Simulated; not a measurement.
# ErB2Co3, a composed functional: a self-consistent calculation at fixed positions

Program: an electronic-structure code (development build), plane waves with its own PAW datasets. The cell is strained, with displaced atoms. It was generated, and needn't be a real material.

## Input

Lengths are in Å, energies in eV and positions fractional. Keys for the starting density, mixing and convergence are left out.

```yaml
crystal:
  lattice:
    - [2.412083, 4.209231, 0.011147]
    - [-2.438299, 4.224367, 0.010375]
    - [0.000466, 0.007506, 2.946854]
  atoms:
    - { symbol: Er, position: [0.014199, 0.966681, 0.996465] }
    - { symbol: B, position: [0.344136, 0.32725, 0.101623] }
    - { symbol: B, position: [0.67175, 0.659702, 0.927797] }
    - { symbol: Co, position: [0.466255, 0.515758, 0.491631] }
    - { symbol: Co, position: [0.529112, 0.97589, 0.469896] }
    - { symbol: Co, position: [0.996049, 0.468373, 0.450514] }
kpoints:
  mp_grid: { grid: [4, 4, 6], shift: [0.0, 0.5, 0.0] }
magnetization:
  spin_polarized: false
scf:
  occupations: { method: fermi_dirac }
  lower_state_search: standard
hamiltonian:
  pseudopotentials: { kind: paw }
  xc: { exchange: r2scan, correlation: pbe }
basis:
  ecutwfc: 500
```

## Result

- Free energy: -27800.8408 eV per cell, -4633.4735 eV per atom (its zero depends on the PAW datasets)
- Energy extrapolated to zero smearing: -27800.6261 eV per cell
- Valence electrons: 79
- k-points at the start of the run: 48
- Spin: not polarised

Electrons near each atom are the smooth valence density's integral over a sphere (radii in Å: Er 1.40, B 1.15, Co 1.39). The spheres may overlap, only waves up to 11 Å⁻¹ are summed, and the values aren't ionic charges.

| Atom | Electrons |
|---|---|
| Er 1 | 20.32 |
| B 2 | 3.75 |
| B 3 | 3.37 |
| Co 4 | 17.82 |
| Co 5 | 17.78 |
| Co 6 | 17.76 |

Long-wave Fourier components of the smooth valence density, as its integral over the cell times exp(-iG·r), in electrons:

| h k l | d, Å | Re | Im |
|---|---|---|---|
| 1 1 0 | 4.217 | 1.09 | 1.00 |
| 0 1 0 | 4.216 | 0.67 | 4.32 |
| 1 0 0 | 4.193 | 1.30 | -1.51 |
| 0 0 1 | 2.947 | -20.1 | -6.85 |
| 1 2 0 | 2.439 | 1.44 | 7.08 |
| 2 1 0 | 2.426 | 3.62 | -8.41 |
| 1 -1 0 | 2.425 | 2.66 | 5.19 |
| 1 1 1 | 2.421 | 22.0 | 7.35 |
| 0 1 1 | 2.418 | 20.6 | 4.14 |
| 1 0 1 | 2.414 | 21.9 | -1.24 |
| 0 1 -1 | 2.413 | 23.1 | -0.26 |
| 1 1 -1 | 2.410 | 21.3 | -3.07 |
| 1 0 -1 | 2.408 | 22.9 | -0.52 |
| 2 2 0 | 2.108 | 38.5 | 8.52 |

This state isn't known to be the ground state.
